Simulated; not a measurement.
# Dy2C4Ni2, PBE +U: a self-consistent calculation at fixed positions

Program: an electronic-structure code (development build), plane waves with its own PAW datasets. The cell is strained, with displaced atoms. It was generated, and needn't be a real material.

## Input

Lengths are in Å, energies in eV and positions fractional. Keys for the starting density, mixing and convergence are left out.

```yaml
crystal:
  lattice:
    - [-6.981908, -0.130426, 0.133836]
    - [-0.097905, -2.259688, 3.13172]
    - [-0.015471, 2.201506, 3.088311]
  atoms:
    - { symbol: Dy, position: [0.001206, 0.996937, 0.011106], spin: 5.0 }
    - { symbol: Dy, position: [0.501636, 0.003233, 0.993895], spin: 5.0 }
    - { symbol: C, position: [0.252515, 0.141423, 0.463235] }
    - { symbol: C, position: [0.750033, 0.148263, 0.455013] }
    - { symbol: C, position: [0.255845, 0.462424, 0.148893] }
    - { symbol: C, position: [0.754409, 0.461945, 0.140887] }
    - { symbol: Ni, position: [0.249995, 0.617199, 0.62023], spin: 2.0 }
    - { symbol: Ni, position: [0.754857, 0.60679, 0.625465], spin: 2.0 }
kpoints:
  mp_grid: { grid: [3, 5, 5], shift: [0.0, 0.5, 0.0] }
magnetization:
  spin_polarized: true
scf:
  occupations: { method: fermi_dirac, width: 0.0426 }
hamiltonian:
  pseudopotentials: { kind: paw }
  xc: pbe
  hubbard:
    projectors: all-electron-ortho-atomic
    sites:
      - { species: Dy, l: f, u_eff: 6.52 }
      - { species: Ni, l: d, u_eff: 4.12 }
basis:
  ecutwfc: 420
```

## Result

- Free energy: -33890.4740 eV per cell, -4236.3093 eV per atom (its zero depends on the PAW datasets)
- Energy extrapolated to zero smearing: -33890.4659 eV per cell
- Valence electrons: 92
- k-points at the start of the run: 38
- Spin: collinear
- Total spin moment of the cell: about 10.4 μB

Electrons near each atom are the smooth valence density's integral over a sphere (radii in Å: Dy 1.40, C 1.06, Ni 1.38). The spheres may overlap, only waves up to 11 Å⁻¹ are summed, and the values aren't ionic charges. The spin moments are the program's own, from other spheres that don't overlap.

| Atom | Electrons | Spin moment, μB |
|---|---|---|
| Dy 1 | 17.79 | 5.00 |
| Dy 2 | 17.79 | 5.00 |
| C 3 | 4.13 | -0.01 |
| C 4 | 4.13 | -0.01 |
| C 5 | 4.14 | -0.01 |
| C 6 | 4.20 | -0.01 |
| Ni 7 | 18.47 | 0.10 |
| Ni 8 | 18.47 | 0.11 |

Long-wave Fourier components of the smooth valence density, as its integral over the cell times exp(-iG·r), in electrons:

| h k l | d, Å | Re | Im |
|---|---|---|---|
| 1 0 0 | 6.975 | 0.43 | 0.04 |
| 0 1 0 | 3.654 | 3.76 | 13.6 |
| 0 0 1 | 3.592 | 4.97 | 14.5 |
| 2 0 0 | 3.487 | -12.2 | 0.83 |
| 1 1 0 | 3.308 | 0.46 | 0.19 |
| 1 0 -1 | 3.204 | 0.00 | 1.58 |
| 1 0 1 | 3.183 | -0.59 | -0.58 |
| 1 -1 0 | 3.170 | -1.13 | -1.46 |
| 0 1 1 | 3.108 | 20.4 | -22.2 |
| 1 1 1 | 2.879 | 0.14 | -0.91 |
| 1 -1 -1 | 2.801 | 0.02 | 1.63 |
| 2 1 0 | 2.591 | 42.5 | -13.6 |
| 2 0 -1 | 2.513 | 40.9 | 12.9 |
| 2 0 1 | 2.492 | 40.0 | -14.5 |

This state isn't known to be the ground state. An open f shell has many self-consistent states, and a run often ends in a higher one.
